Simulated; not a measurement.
# O8W2CuLi2, PBE +U: a self-consistent calculation at fixed positions

Program: an electronic-structure code (development build), plane waves with its own PAW datasets. The cell is strained, with displaced atoms. It was generated, and needn't be a real material.

## Input

Lengths are in Å, energies in eV and positions fractional. Keys for the starting density, mixing and convergence are left out.

```yaml
crystal:
  lattice:
    - [5.107326, 0.015544, 0.013171]
    - [2.311112, 5.142024, 0.005792]
    - [0.444196, 1.989001, 5.669758]
  atoms:
    - { symbol: O, position: [0.266884, 0.273519, 0.078644] }
    - { symbol: O, position: [0.719901, 0.728198, 0.903689] }
    - { symbol: W, position: [0.266197, 0.962289, 0.339009], spin: 1.0 }
    - { symbol: W, position: [0.731915, 0.039438, 0.662289], spin: 1.0 }
    - { symbol: Cu, position: [0.502366, 0.499399, 0.995305], spin: -1.0 }
    - { symbol: O, position: [0.841546, 0.230114, 0.352226] }
    - { symbol: O, position: [0.156585, 0.777481, 0.650418] }
    - { symbol: Li, position: [0.946756, 0.569911, 0.24039] }
    - { symbol: Li, position: [0.064609, 0.43506, 0.764122] }
    - { symbol: O, position: [0.24371, 0.745951, 0.181775] }
    - { symbol: O, position: [0.760186, 0.255023, 0.813477] }
    - { symbol: O, position: [0.655457, 0.790083, 0.438285] }
    - { symbol: O, position: [0.327451, 0.215189, 0.560866] }
kpoints:
  mp_grid: { grid: [4, 4, 3], shift: [0.0, 0.5, 0.5] }
magnetization:
  spin_polarized: true
scf:
  occupations: { method: fermi_dirac, width: 0.0105 }
hamiltonian:
  pseudopotentials: { kind: paw }
  xc: pbe
  hubbard:
    sites: [{ species: Cu, l: d, u_eff: 6.4 }]
    projectors: all-electron-ortho-atomic
basis:
  ecutwfc: 420
```

## Result

- Free energy: -32347.8815 eV per cell, -2488.2986 eV per atom (its zero depends on the PAW datasets)
- Energy extrapolated to zero smearing: -32347.8815 eV per cell
- Valence electrons: 101
- k-points at the start of the run: 24
- Spin: collinear
- Total spin moment of the cell: about -1.0 μB

Electrons near each atom are the smooth valence density's integral over a sphere (radii in Å: O 0.95, W 1.40, Cu 1.40, Li 1.40). The spheres may overlap, only waves up to 11 Å⁻¹ are summed, and the values aren't ionic charges. The spin moments are the program's own, from other spheres that don't overlap.

| Atom | Electrons | Spin moment, μB |
|---|---|---|
| O 1 | 5.71 | -0.05 |
| O 2 | 5.73 | -0.05 |
| W 3 | 13.20 | -0.01 |
| W 4 | 13.17 | -0.01 |
| Cu 5 | 18.56 | -0.71 |
| O 6 | 5.72 | -0.01 |
| O 7 | 5.73 | -0.01 |
| Li 8 | 3.11 | 0.00 |
| Li 9 | 3.30 | 0.00 |
| O 10 | 5.73 | -0.04 |
| O 11 | 5.75 | -0.04 |
| O 12 | 5.71 | -0.01 |
| O 13 | 5.67 | -0.01 |

Eigenvalues of the Hubbard occupation matrices (spin up; spin down):

- Cu 5 3d: 0.31 0.99 1.00 1.00 1.00; 0.99 0.99 1.00 1.00 1.00

Long-wave Fourier components of the smooth valence density, as its integral over the cell times exp(-iG·r), in electrons:

| h k l | d, Å | Re | Im |
|---|---|---|---|
| 0 0 1 | 5.669 | 2.96 | 1.17 |
| 0 1 0 | 4.846 | 1.32 | -0.21 |
| 1 0 0 | 4.641 | -15.2 | -0.29 |
| 0 1 1 | 4.489 | -26.0 | -0.47 |
| 1 1 0 | 4.368 | 14.3 | -1.03 |
| 1 1 1 | 3.930 | -3.81 | 0.26 |
| 1 0 -1 | 3.720 | 3.62 | 0.48 |
| 1 0 1 | 3.474 | -30.0 | -0.53 |
| 0 1 -1 | 3.198 | -31.1 | 0.32 |
| 1 1 -1 | 3.126 | 26.9 | -0.09 |
| 0 1 2 | 2.900 | -17.8 | -1.92 |
| 0 0 2 | 2.834 | 6.14 | 1.32 |
| 1 -1 0 | 2.821 | 6.58 | 0.47 |
| 1 -1 -1 | 2.802 | 24.5 | -1.05 |

This state isn't known to be the ground state.
